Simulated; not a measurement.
# PdPb, HSE06: a self-consistent calculation at fixed positions

Program: an electronic-structure code (development build), plane waves with its own PAW datasets. The cell is a known structure type with other elements put in, then strained and with its atoms displaced. It was generated, and needn't be a real material.

## Input

Lengths are in Å, energies in eV and positions fractional. Keys for the starting density, mixing and convergence are left out.

```yaml
crystal:
  lattice:
    - [3.497865, 0.040419, -0.021321]
    - [0.040419, 3.388871, 0.039505]
    - [-0.021321, 0.039505, 3.546992]
  atoms:
    - { symbol: Pd, position: [0.481178, 0.503891, 0.469021] }
    - { symbol: Pb, position: [0.051769, 0.994459, 0.929371] }
kpoints:
  mp_grid: { grid: [3, 3, 3], shift: [0, 0, 0] }
magnetization:
  spin_polarized: false
scf:
  occupations: { method: fermi_dirac }
hamiltonian:
  pseudopotentials: { kind: paw }
  xc: hse06
basis:
  ecutwfc: 420
```

## Result

The hybrid ran on the mesh above. Its free energy and density were then corrected to a 5×5×5 mesh, by adding the change that a PBE run showed between the two meshes.

- Free energy: -18885.7446 eV per cell, -9442.8723 eV per atom (its zero depends on the PAW datasets)
- Valence electrons: 32
- k-points at the start of the run: 14
- Spin: not polarised

Electrons near each atom are the smooth valence density's integral over a sphere (radii in Å: Pd 1.40, Pb 1.40). The spheres may overlap, only waves up to 11 Å⁻¹ are summed, and the values aren't ionic charges.

| Atom | Electrons |
|---|---|
| Pd 1 | 17.26 |
| Pb 2 | 12.03 |

Long-wave Fourier components of the smooth valence density, as the integral over the cell of the density times exp(-iG·r), in electrons:

| h k l | d, Å | Re | Im |
|---|---|---|---|
| 0 0 1 | 3.546 | -5.03 | 1.21 |
| 1 0 0 | 3.497 | -4.77 | -4.31 |
| 0 1 0 | 3.388 | -4.39 | 0.61 |
| 1 0 -1 | 2.506 | 14.2 | -4.91 |
| 0 1 1 | 2.478 | 15.0 | 4.38 |
| 1 0 1 | 2.474 | 15.2 | 3.72 |
| 1 1 0 | 2.462 | 15.3 | -0.75 |
| 0 1 -1 | 2.422 | 14.6 | -4.35 |
| 1 -1 0 | 2.405 | 14.7 | -0.63 |
| 1 1 1 | 2.030 | -2.93 | -1.49 |
| 1 1 -1 | 2.015 | -4.24 | -2.16 |
| 1 -1 -1 | 2.014 | -4.48 | -2.74 |
| 1 -1 1 | 1.968 | -2.70 | -2.05 |
| 0 0 2 | 1.773 | 7.78 | 4.94 |

This state isn't known to be the ground state.
